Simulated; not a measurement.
# Ti2Cl4, r2SCAN +U: a self-consistent calculation at fixed positions

Program: an electronic-structure code (development build), plane waves with its own PAW datasets. The cell is a known structure type with other elements put in, at an estimated volume. It was generated, and needn't be a real material.

## Input

Lengths are in Å, energies in eV and positions fractional. Keys for the starting density, mixing and convergence are left out.

```yaml
crystal:
  lattice:
    - [6.06638198, 0.0, 0.0]
    - [0.0, 6.06638198, 0.0]
    - [0.0, 0.0, 3.98774637]
  atoms:
    - { symbol: Ti, position: [0.0, 0.0, 0.0], spin: 2.0 }
    - { symbol: Ti, position: [0.5, 0.5, 0.5], spin: 2.0 }
    - { symbol: Cl, position: [0.304, 0.304, 0.0] }
    - { symbol: Cl, position: [0.696, 0.696, 0.0] }
    - { symbol: Cl, position: [0.804, 0.196, 0.5] }
    - { symbol: Cl, position: [0.196, 0.804, 0.5] }
kpoints:
  mp_grid: { grid: [3, 3, 5], shift: [0.0, 0.0, 0.0] }
magnetization:
  spin_polarized: true
scf:
  occupations: { method: fermi_dirac, width: 0.0354 }
hamiltonian:
  pseudopotentials: { kind: paw }
  xc: r2scan
  hubbard:
    projectors: all-electron-ortho-atomic
    sites: [{ species: Ti, l: d, u_eff: 1.66 }]
basis:
  ecutwfc: 500
```

## Result

- Free energy: -9352.2827 eV per cell, -1558.7138 eV per atom (its zero depends on the PAW datasets)
- Energy extrapolated to zero smearing: -9352.2827 eV per cell
- Valence electrons: 52
- k-points at the start of the run: 9
- Spin: collinear
- Total spin moment of the cell: about 4.0 μB

Electrons near each atom are the smooth valence density's integral over a sphere (radii in Å: Ti 1.40, Cl 1.28). The spheres may overlap, only waves up to 11 Å⁻¹ are summed, and the values aren't ionic charges. The spin moments are the program's own, from other spheres that don't overlap.

| Atom | Electrons | Spin moment, μB |
|---|---|---|
| Ti 1 | 10.57 | 1.62 |
| Ti 2 | 10.57 | 1.62 |
| Cl 3 | 6.28 | 0.00 |
| Cl 4 | 6.28 | 0.00 |
| Cl 5 | 6.28 | 0.00 |
| Cl 6 | 6.28 | 0.00 |

Long-wave Fourier components of the smooth valence density, as its integral over the cell times exp(-iG·r), in electrons:

| h k l | d, Å | Re | Im |
|---|---|---|---|
| 1 1 0 | 4.290 | 20.1 | 0.00 |
| 1 -1 0 | 4.290 | 20.1 | 0.00 |
| 0 1 1 | 3.332 | 10.2 | 0.00 |
| 0 1 -1 | 3.332 | 10.2 | 0.00 |
| 1 0 1 | 3.332 | 10.2 | 0.00 |
| 1 0 -1 | 3.332 | 10.2 | 0.00 |
| 0 2 0 | 3.033 | 3.71 | 0.00 |
| 2 0 0 | 3.033 | 3.71 | 0.00 |
| 1 1 1 | 2.921 | -12.0 | 0.00 |
| 1 1 -1 | 2.921 | -12.0 | 0.00 |
| 1 -1 1 | 2.921 | 12.0 | 0.00 |
| 1 -1 -1 | 2.921 | 12.0 | 0.00 |
| 1 2 0 | 2.713 | 7.13 | 0.00 |
| 1 -2 0 | 2.713 | -7.13 | 0.00 |

This state isn't known to be the ground state.
